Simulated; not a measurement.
# Zr6Ga8Cl2, a composed functional: a self-consistent calculation at fixed positions

Program: an electronic-structure code (development build), plane waves with its own PAW datasets. The cell is a known structure type with other elements put in, then strained and with its atoms displaced. It was generated, and needn't be a real material.

## Input

Lengths are in Å, energies in eV and positions fractional. Keys for the starting density, mixing and convergence are left out.

```yaml
crystal:
  lattice:
    - [-3.713198, 3.698174, 5.099721]
    - [3.725718, -3.75379, 5.148945]
    - [3.707967, 3.748559, -5.1399]
  atoms:
    - { symbol: Zr, position: [0.245783, 0.242378, 0.973346] }
    - { symbol: Zr, position: [0.767074, 0.759851, 0.009443] }
    - { symbol: Zr, position: [0.62028, 0.828135, 0.488524] }
    - { symbol: Zr, position: [0.811087, 0.337626, 0.18838] }
    - { symbol: Zr, position: [0.324055, 0.171404, 0.493641] }
    - { symbol: Zr, position: [0.179688, 0.696084, 0.839952] }
    - { symbol: Ga, position: [0.33648, 0.550899, 0.486838] }
    - { symbol: Ga, position: [0.55721, 0.070339, 0.234924] }
    - { symbol: Ga, position: [0.053699, 0.835078, 0.500873] }
    - { symbol: Ga, position: [0.856587, 0.357621, 0.768942] }
    - { symbol: Ga, position: [0.203206, 0.673524, 0.221552] }
    - { symbol: Ga, position: [0.941627, 0.162365, 0.488325] }
    - { symbol: Ga, position: [0.427844, 0.918169, 0.795517] }
    - { symbol: Ga, position: [0.628795, 0.41643, 0.480114] }
    - { symbol: Cl, position: [0.982877, 0.000856, 0.006281] }
    - { symbol: Cl, position: [0.498821, 0.49593, 0.992556] }
kpoints:
  mp_grid: { grid: [3, 3, 4], shift: [0.0, 0.5, 0.5] }
magnetization:
  spin_polarized: false
scf:
  occupations: { method: gaussian, width: 0.141 }
  lower_state_search: "off"
hamiltonian:
  pseudopotentials: { kind: paw }
  xc:
    exchange: { pbe: { weight: 1.0, kappa: 1.062, mu: 0.2333 } }
    correlation: lyp
basis:
  ecutwfc: 420
```

## Result

- Free energy: -57679.1438 eV per cell, -3604.9465 eV per atom (its zero depends on the PAW datasets)
- Energy extrapolated to zero smearing: -57679.0966 eV per cell
- Valence electrons: 190
- k-points at the start of the run: 18
- Spin: not polarised

Electrons near each atom are the smooth valence density's integral over a sphere (radii in Å: Zr 1.40, Ga 1.40, Cl 1.28). The spheres may overlap, only waves up to 11 Å⁻¹ are summed, and the values aren't ionic charges.

| Atom | Electrons |
|---|---|
| Zr 1 | 10.13 |
| Zr 2 | 10.16 |
| Zr 3 | 10.04 |
| Zr 4 | 9.94 |
| Zr 5 | 10.01 |
| Zr 6 | 10.07 |
| Ga 7 | 12.52 |
| Ga 8 | 12.73 |
| Ga 9 | 12.39 |
| Ga 10 | 12.50 |
| Ga 11 | 12.55 |
| Ga 12 | 12.57 |
| Ga 13 | 12.61 |
| Ga 14 | 12.78 |
| Cl 15 | 6.48 |
| Cl 16 | 6.47 |

Long-wave Fourier components of the smooth valence density, as its integral over the cell times exp(-iG·r), in electrons:

| h k l | d, Å | Re | Im |
|---|---|---|---|
| 0 1 -1 | 6.055 | 4.74 | 5.60 |
| 0 1 0 | 6.024 | 0.89 | 0.65 |
| 1 0 -1 | 6.010 | -1.76 | -5.08 |
| 1 0 0 | 5.993 | -5.40 | -5.59 |
| 1 -1 0 | 5.264 | -17.0 | 0.59 |
| 0 0 1 | 5.257 | -18.5 | -4.21 |
| 1 1 -1 | 5.124 | -44.9 | 5.08 |
| 1 -1 1 | 3.723 | -4.11 | -1.18 |
| 1 -1 -1 | 3.717 | -5.49 | -2.17 |
| 0 2 -1 | 3.689 | 18.9 | 0.21 |
| 1 1 -2 | 3.680 | 7.08 | 8.24 |
| 1 1 0 | 3.659 | 19.1 | -1.76 |
| 2 0 -1 | 3.655 | 4.15 | 0.32 |
| 1 -2 1 | 3.178 | -5.34 | -1.13 |

This state isn't known to be the ground state.
